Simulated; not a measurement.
# MgSnIr2, revPBE: a self-consistent calculation at fixed positions

Program: an electronic-structure code (development build), plane waves with its own PAW datasets. The cell is a known structure type with other elements put in, then strained and with its atoms displaced. It was generated, and needn't be a real material.

## Input

Lengths are in Å, energies in eV and positions fractional. Keys for the starting density, mixing and convergence are left out.

```yaml
crystal:
  lattice:
    - [0.006443, 3.245055, 3.219016]
    - [3.227227, 0.001591, 3.223868]
    - [3.209946, 3.232626, 0.018872]
  atoms:
    - { symbol: Mg, position: [0.472059, 0.528379, 0.457167] }
    - { symbol: Sn, position: [0.106598, 0.964268, 0.009661] }
    - { symbol: Ir, position: [0.233815, 0.33941, 0.247635] }
    - { symbol: Ir, position: [0.716384, 0.713163, 0.812764] }
kpoints:
  mp_grid: { grid: [5, 5, 5], shift: [0.0, 0.5, 0.5] }
magnetization:
  spin_polarized: false
scf:
  occupations: { method: gaussian, width: 0.0191 }
  lower_state_search: "off"
hamiltonian:
  pseudopotentials: { kind: paw }
  xc: revpbe
basis:
  ecutwfc: 420
```

## Result

- Free energy: -31843.7616 eV per cell, -7960.9404 eV per atom (its zero depends on the PAW datasets)
- Energy extrapolated to zero smearing: -31843.7614 eV per cell
- Valence electrons: 58
- k-points at the start of the run: 63
- Spin: not polarised

Electrons near each atom are the smooth valence density's integral over a sphere (radii in Å: Mg 1.40, Sn 1.40, Ir 1.40). The spheres may overlap, only waves up to 11 Å⁻¹ are summed, and the values aren't ionic charges.

| Atom | Electrons |
|---|---|
| Mg 1 | 9.59 |
| Sn 2 | 12.87 |
| Ir 3 | 16.15 |
| Ir 4 | 16.19 |

Long-wave Fourier components of the smooth valence density, as its integral over the cell times exp(-iG·r), in electrons:

| h k l | d, Å | Re | Im |
|---|---|---|---|
| 1 1 1 | 3.731 | 6.64 | -7.88 |
| 0 1 0 | 3.728 | -7.52 | 5.07 |
| 1 0 0 | 3.720 | -1.53 | -7.48 |
| 0 0 1 | 3.701 | 6.82 | -3.61 |
| 1 0 1 | 3.238 | -8.14 | -1.93 |
| 0 1 1 | 3.215 | -3.77 | 9.50 |
| 1 1 0 | 3.212 | -4.05 | -3.59 |
| 1 -1 0 | 2.285 | 22.3 | 1.67 |
| 2 1 1 | 2.285 | 21.5 | -3.57 |
| 1 2 1 | 2.281 | 22.6 | -5.19 |
| 1 1 2 | 2.278 | 23.5 | -5.50 |
| 0 1 -1 | 2.275 | 23.0 | -0.70 |
| 1 0 -1 | 2.264 | 23.8 | 0.57 |
| 2 0 1 | 1.953 | -4.79 | -8.41 |

This state isn't known to be the ground state.
